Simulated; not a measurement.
# InCNCl4, B3LYP5: a self-consistent calculation at fixed positions

Program: an electronic-structure code (development build), plane waves with its own PAW datasets. The system is an isolated atom, molecule or cluster in a periodic box.

## Input

Lengths are in Å, energies in eV and positions fractional. Keys for the starting density, mixing and convergence are left out.

```yaml
crystal:
  lattice:
    - [14.555759, 0.0, 0.0]
    - [0.0, 14.197269, 0.0]
    - [0.0, 0.0, 14.465629]
  atoms:
    - { symbol: In, position: [0.549664911, 0.504397659, 0.501103665] }
    - { symbol: C, position: [0.417999406, 0.521967998, 0.436851196] }
    - { symbol: "N", position: [0.346791235, 0.531192337, 0.402886709] }
    - { symbol: Cl, position: [0.601694409, 0.355547927, 0.549256985] }
    - { symbol: Cl, position: [0.653208765, 0.644452073, 0.515011435] }
    - { symbol: Cl, position: [0.483350815, 0.537817623, 0.651048041] }
    - { symbol: Cl, position: [0.617036636, 0.473586646, 0.348951959] }
kpoints:
  mp_grid: { grid: [1, 1, 1], shift: [0, 0, 0] }
magnetization:
  spin_polarized: false
scf:
  occupations: { method: fermi_dirac }
hamiltonian:
  pseudopotentials: { kind: paw }
  xc: b3lyp5
basis:
  ecutwfc: 420
```

## Result

- Free energy: -10573.5880 eV per cell, -1510.5126 eV per atom (its zero depends on the PAW datasets)
- Valence electrons: 50
- k-points at the start of the run: 1
- Spin: not polarised

Electrons near each atom are the smooth valence density's integral over a sphere (radii in Å: In 1.40, C 1.06, N 1.02, Cl 1.28). The spheres may overlap, only waves up to 11 Å⁻¹ are summed, and the values aren't ionic charges.

| Atom | Electrons |
|---|---|
| In 1 | 11.58 |
| C 2 | 4.63 |
| N 3 | 5.21 |
| Cl 4 | 6.09 |
| Cl 5 | 6.02 |
| Cl 6 | 6.05 |
| Cl 7 | 6.03 |

Long-wave Fourier components of the smooth valence density, as its integral over the cell times exp(-iG·r), in electrons:

| h k l | d, Å | Re | Im |
|---|---|---|---|
| 1 0 0 | 14.556 | -39.2 | 11.2 |
| 0 0 1 | 14.466 | -41.3 | -1.62 |
| 0 1 0 | 14.197 | -42.8 | 2.35 |
| 1 0 1 | 10.261 | 31.5 | -10.4 |
| 1 0 -1 | 10.261 | 32.9 | -9.41 |
| 1 1 0 | 10.163 | 34.9 | -8.11 |
| 1 -1 0 | 10.163 | 33.5 | -6.38 |
| 0 1 1 | 10.133 | 34.5 | 0.52 |
| 0 1 -1 | 10.133 | 35.1 | -4.72 |
| 1 1 1 | 8.316 | -27.3 | 6.01 |
| 1 1 -1 | 8.316 | -28.3 | 7.61 |
| 1 -1 1 | 8.316 | -28.1 | 5.81 |
| 1 -1 -1 | 8.316 | -27.4 | 5.46 |
| 2 0 0 | 7.278 | 15.6 | -15.7 |

This state isn't known to be the ground state.
